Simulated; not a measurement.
# MgPr, r2SCAN +U: a self-consistent calculation at fixed positions

Program: an electronic-structure code (development build), plane waves with its own PAW datasets. The cell is a crystal's, with a point defect. It was generated, and needn't be a real material.

## Input

Lengths are in Å, energies in eV and positions fractional. Keys for the starting density, mixing and convergence are left out.

```yaml
crystal:
  lattice:
    - [3.94895, 0.009814, 0.022622]
    - [0.009814, 3.887224, -0.004553]
    - [0.022622, -0.004553, 3.873997]
  atoms:
    - { symbol: Mg, position: [0.011791, 0.965935, 0.004331] }
    - { symbol: Pr, position: [0.520471, 0.480954, 0.450295] }
kpoints:
  mp_grid: { grid: [5, 5, 5], shift: [0.0, 0.0, 0.0] }
magnetization:
  spin_polarized: true
scf:
  occupations: { method: cold, width: 0.1646 }
hamiltonian:
  pseudopotentials: { kind: paw }
  xc: r2scan
  hubbard:
    projectors: all-electron-ortho-atomic
    sites: [{ species: Pr, l: f, u_eff: 5.6 }]
basis:
  ecutwfc: 500
```

## Result

- Free energy: -8874.8582 eV per cell, -4437.4291 eV per atom (its zero depends on the PAW datasets)
- Energy extrapolated to zero smearing: -8874.8600 eV per cell
- Valence electrons: 23
- k-points at the start of the run: 63
- Spin: collinear
- Total spin moment of the cell: about 2.8 μB

Electrons near each atom are the smooth valence density's integral over a sphere (radii in Å: Mg 1.40, Pr 1.40). The spheres may overlap, only waves up to 11 Å⁻¹ are summed, and the values aren't ionic charges. The spin moments are the program's own, from other spheres that don't overlap.

| Atom | Electrons | Spin moment, μB |
|---|---|---|
| Mg 1 | 8.93 | 0.02 |
| Pr 2 | 10.37 | 2.31 |

Eigenvalues of the Hubbard occupation matrices (spin up; spin down):

- Pr 2 4f: 0.00 0.00 0.00 0.00 0.01 1.00 1.00; 0.00 0.00 0.00 0.00 0.00 0.00 0.00

Long-wave Fourier components of the smooth valence density, as its integral over the cell times exp(-iG·r), in electrons:

| h k l | d, Å | Re | Im |
|---|---|---|---|
| 1 0 0 | 3.949 | 0.38 | 0.39 |
| 0 1 0 | 3.887 | 0.28 | 0.79 |
| 0 0 1 | 3.874 | 0.78 | -2.53 |
| 1 0 1 | 2.781 | 11.6 | 0.20 |
| 1 1 0 | 2.777 | 11.6 | 0.91 |
| 1 -1 0 | 2.763 | 11.2 | -3.12 |
| 1 0 -1 | 2.749 | 11.1 | -2.37 |
| 0 1 -1 | 2.747 | 11.3 | 0.71 |
| 0 1 1 | 2.741 | 11.0 | 3.26 |
| 1 1 1 | 2.264 | 2.85 | -0.32 |
| 1 -1 1 | 2.260 | 2.44 | -2.11 |
| 1 1 -1 | 2.250 | 2.84 | 2.06 |
| 1 -1 -1 | 2.239 | 3.08 | 0.18 |
| 2 0 0 | 1.974 | 7.99 | -1.46 |

This state isn't known to be the ground state. An open f shell has many self-consistent states, and a run often ends in a higher one.
